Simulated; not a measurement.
# BeAgCs2Br6Cl, PBE: a self-consistent calculation at fixed positions

Program: an electronic-structure code (development build), plane waves with its own PAW datasets. The cell is a crystal's, with a point defect. It was generated, and needn't be a real material.

## Input

Lengths are in Å, energies in eV and positions fractional. Keys for the starting density, mixing and convergence are left out.

```yaml
crystal:
  lattice:
    - [-0.069225, 5.619151, 5.608909]
    - [5.70015, -0.01785, 5.557534]
    - [5.643133, 5.510759, 0.039166]
  atoms:
    - { symbol: Be, position: [0.005343, 0.011743, 0.982695] }
    - { symbol: Ag, position: [0.492293, 0.490887, 0.516725] }
    - { symbol: Cs, position: [0.250789, 0.243433, 0.256414] }
    - { symbol: Cs, position: [0.742247, 0.74672, 0.754816] }
    - { symbol: Br, position: [0.255634, 0.725821, 0.242624] }
    - { symbol: Br, position: [0.238811, 0.743115, 0.770321] }
    - { symbol: Br, position: [0.747871, 0.254813, 0.756375] }
    - { symbol: Br, position: [0.760563, 0.24915, 0.236744] }
    - { symbol: Br, position: [0.231663, 0.243416, 0.752389] }
    - { symbol: Br, position: [0.750004, 0.750499, 0.258888] }
    - { symbol: Cl, position: [0.736394, 0.050401, 0.177665] }
kpoints:
  mp_grid: { grid: [3, 3, 3], shift: [0.0, 0.5, 0.5] }
magnetization:
  spin_polarized: false
scf:
  occupations: { method: fermi_dirac }
  lower_state_search: "off"
hamiltonian:
  pseudopotentials: { kind: paw }
  xc: pbe
basis:
  ecutwfc: 420
```

## Result

- Free energy: -36808.6972 eV per cell, -3346.2452 eV per atom (its zero depends on the PAW datasets)
- Energy extrapolated to zero smearing: -36808.6971 eV per cell
- Valence electrons: 88
- k-points at the start of the run: 14
- Spin: not polarised

Electrons near each atom are the smooth valence density's integral over a sphere (radii in Å: Be 1.31, Ag 1.40, Cs 1.40, Br 1.40, Cl 1.28). The spheres may overlap, only waves up to 11 Å⁻¹ are summed, and the values aren't ionic charges.

| Atom | Electrons |
|---|---|
| Be 1 | 1.68 |
| Ag 2 | 17.86 |
| Cs 3 | 6.68 |
| Cs 4 | 6.67 |
| Br 5 | 6.04 |
| Br 6 | 6.04 |
| Br 7 | 6.09 |
| Br 8 | 6.48 |
| Br 9 | 6.05 |
| Br 10 | 6.34 |
| Cl 11 | 6.91 |

Long-wave Fourier components of the smooth valence density, as its integral over the cell times exp(-iG·r), in electrons:

| h k l | d, Å | Re | Im |
|---|---|---|---|
| 1 0 0 | 6.570 | -15.5 | 4.78 |
| 0 1 0 | 6.489 | -11.1 | -2.84 |
| 1 1 1 | 6.464 | -7.10 | 1.46 |
| 0 0 1 | 6.403 | -11.7 | -3.09 |
| 0 1 1 | 5.705 | 17.2 | -5.74 |
| 1 0 1 | 5.572 | 20.8 | 2.30 |
| 1 1 0 | 5.563 | 17.6 | 6.36 |
| 1 -1 0 | 4.032 | 14.6 | 5.21 |
| 1 0 -1 | 3.987 | 12.0 | 3.19 |
| 1 2 1 | 3.979 | 20.7 | 1.00 |
| 2 1 1 | 3.969 | 14.9 | 4.26 |
| 1 1 2 | 3.942 | 18.9 | -5.43 |
| 0 1 -1 | 3.905 | 18.8 | 5.49 |
| 1 -1 -1 | 3.453 | -19.1 | -0.86 |

This state isn't known to be the ground state.
